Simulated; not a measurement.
# Si4Nd2Ca2, a composed functional: a self-consistent calculation at fixed positions

Program: an electronic-structure code (development build), plane waves with its own PAW datasets. The cell is a known structure type with other elements put in, at an estimated volume. It was generated, and needn't be a real material.

## Input

Lengths are in Å, energies in eV and positions fractional. Keys for the starting density, mixing and convergence are left out.

```yaml
crystal:
  lattice:
    - [4.77139122, 0.0, 0.0]
    - [0.0, 4.32558361, 0.0]
    - [-1.86702363, 0.0, 8.61347273]
  atoms:
    - { symbol: Si, position: [0.03642, 0.25, 0.09074] }
    - { symbol: Si, position: [0.96358, 0.75, 0.90926] }
    - { symbol: Si, position: [0.66571, 0.25, 0.49133] }
    - { symbol: Si, position: [0.33429, 0.75, 0.50867] }
    - { symbol: Nd, position: [0.41301, 0.25, 0.79904] }
    - { symbol: Nd, position: [0.58699, 0.75, 0.20096] }
    - { symbol: Ca, position: [0.11787, 0.25, 0.38695] }
    - { symbol: Ca, position: [0.88213, 0.75, 0.61305] }
kpoints:
  mp_grid: { grid: [4, 4, 2], shift: [0.0, 0.0, 0.0] }
magnetization:
  spin_polarized: false
scf:
  occupations: { method: gaussian, width: 0.1981 }
  lower_state_search: "off"
hamiltonian:
  pseudopotentials: { kind: paw }
  xc: { exchange: rpw86, correlation: lda }
basis:
  ecutwfc: 420
```

## Result

- Free energy: -21275.7502 eV per cell, -2659.4688 eV per atom (its zero depends on the PAW datasets)
- Energy extrapolated to zero smearing: -21275.4430 eV per cell
- Valence electrons: 64
- k-points at the start of the run: 18
- Spin: not polarised

Electrons near each atom are the smooth valence density's integral over a sphere (radii in Å: Si 1.40, Nd 1.40, Ca 1.40). The spheres may overlap, only waves up to 11 Å⁻¹ are summed, and the values aren't ionic charges.

| Atom | Electrons |
|---|---|
| Si 1 | 3.29 |
| Si 2 | 3.29 |
| Si 3 | 3.64 |
| Si 4 | 3.64 |
| Nd 5 | 11.52 |
| Nd 6 | 11.52 |
| Ca 7 | 9.07 |
| Ca 8 | 9.07 |

Long-wave Fourier components of the smooth valence density, as its integral over the cell times exp(-iG·r), in electrons:

| h k l | d, Å | Re | Im |
|---|---|---|---|
| 0 0 1 | 8.614 | -7.41 | 0.00 |
| 1 0 0 | 4.663 | -3.24 | 0.00 |
| 1 0 -1 | 4.521 | -9.63 | 0.00 |
| 0 0 2 | 4.307 | -6.58 | 0.00 |
| 0 1 1 | 3.865 | 4.86 | 0.00 |
| 0 1 -1 | 3.865 | -4.86 | 0.00 |
| 1 0 1 | 3.779 | -4.89 | 0.00 |
| 1 0 -2 | 3.562 | -0.16 | 0.00 |
| 1 1 0 | 3.171 | -13.5 | 0.00 |
| 1 -1 0 | 3.171 | 13.5 | 0.00 |
| 1 1 -1 | 3.126 | 19.2 | 0.00 |
| 1 -1 -1 | 3.126 | -19.2 | 0.00 |
| 0 1 2 | 3.052 | 17.1 | 0.00 |
| 0 1 -2 | 3.052 | -17.1 | 0.00 |

A later search on this cell and these settings reached a state 8.7 meV per atom lower, so the state above isn't the ground state.
